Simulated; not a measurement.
# HoSe2Rb, a composed functional: a self-consistent calculation at fixed positions

Program: an electronic-structure code (development build), plane waves with its own PAW datasets. The cell is a known structure type with other elements put in, then strained and with its atoms displaced. It was generated, and needn't be a real material.

## Input

Lengths are in Å, energies in eV and positions fractional. Keys for the starting density, mixing and convergence are left out.

```yaml
crystal:
  lattice:
    - [2.086852, 3.587849, 0.00333]
    - [-2.057081, 3.570661, -0.004365]
    - [0.004591, -2.387297, 7.865486]
  atoms:
    - { symbol: Ho, position: [0.560824, 0.541822, 0.51983] }
    - { symbol: Se, position: [0.237646, 0.171372, 0.686626] }
    - { symbol: Se, position: [0.751685, 0.745131, 0.316982] }
    - { symbol: Rb, position: [0.956138, 0.080136, 0.015597] }
kpoints:
  mp_grid: { grid: [5, 5, 3], shift: [0.0, 0.0, 0.0] }
magnetization:
  spin_polarized: false
scf:
  occupations: { method: gaussian, width: 0.1146 }
  lower_state_search: "off"
hamiltonian:
  pseudopotentials: { kind: paw }
  xc: { exchange: { rpbe: 0.75, rpw86: 0.25 }, correlation: pbe }
basis:
  ecutwfc: 420
```

## Result

- Free energy: -25592.2679 eV per cell, -6398.0670 eV per atom (its zero depends on the PAW datasets)
- Energy extrapolated to zero smearing: -25592.1666 eV per cell
- Valence electrons: 62
- k-points at the start of the run: 38
- Spin: not polarised

Electrons near each atom are the smooth valence density's integral over a sphere (radii in Å: Ho 1.40, Se 1.40, Rb 1.40). The spheres may overlap, only waves up to 11 Å⁻¹ are summed, and the values aren't ionic charges.

| Atom | Electrons |
|---|---|
| Ho 1 | 19.18 |
| Se 2 | 15.26 |
| Se 3 | 15.18 |
| Rb 4 | 7.48 |

Long-wave Fourier components of the smooth valence density, as its integral over the cell times exp(-iG·r), in electrons:

| h k l | d, Å | Re | Im |
|---|---|---|---|
| 0 0 1 | 7.865 | -23.5 | 1.76 |
| 0 0 2 | 3.933 | 3.24 | -4.57 |
| 1 0 0 | 3.560 | -7.99 | 7.03 |
| 1 1 -1 | 3.539 | -4.89 | 7.83 |
| 0 1 0 | 3.531 | -4.65 | 2.92 |
| 1 0 -1 | 3.440 | -3.39 | -2.98 |
| 1 1 0 | 3.425 | -5.35 | -16.7 |
| 0 1 -1 | 3.423 | -3.44 | -10.3 |
| 1 0 1 | 3.077 | 36.4 | -5.48 |
| 1 1 -2 | 3.060 | 35.0 | 0.51 |
| 0 1 1 | 3.052 | 33.4 | -3.17 |
| 1 0 -2 | 2.858 | 5.29 | 4.37 |
| 0 1 -2 | 2.853 | 1.86 | 2.32 |
| 1 1 1 | 2.851 | 7.12 | 11.7 |

This state isn't known to be the ground state.
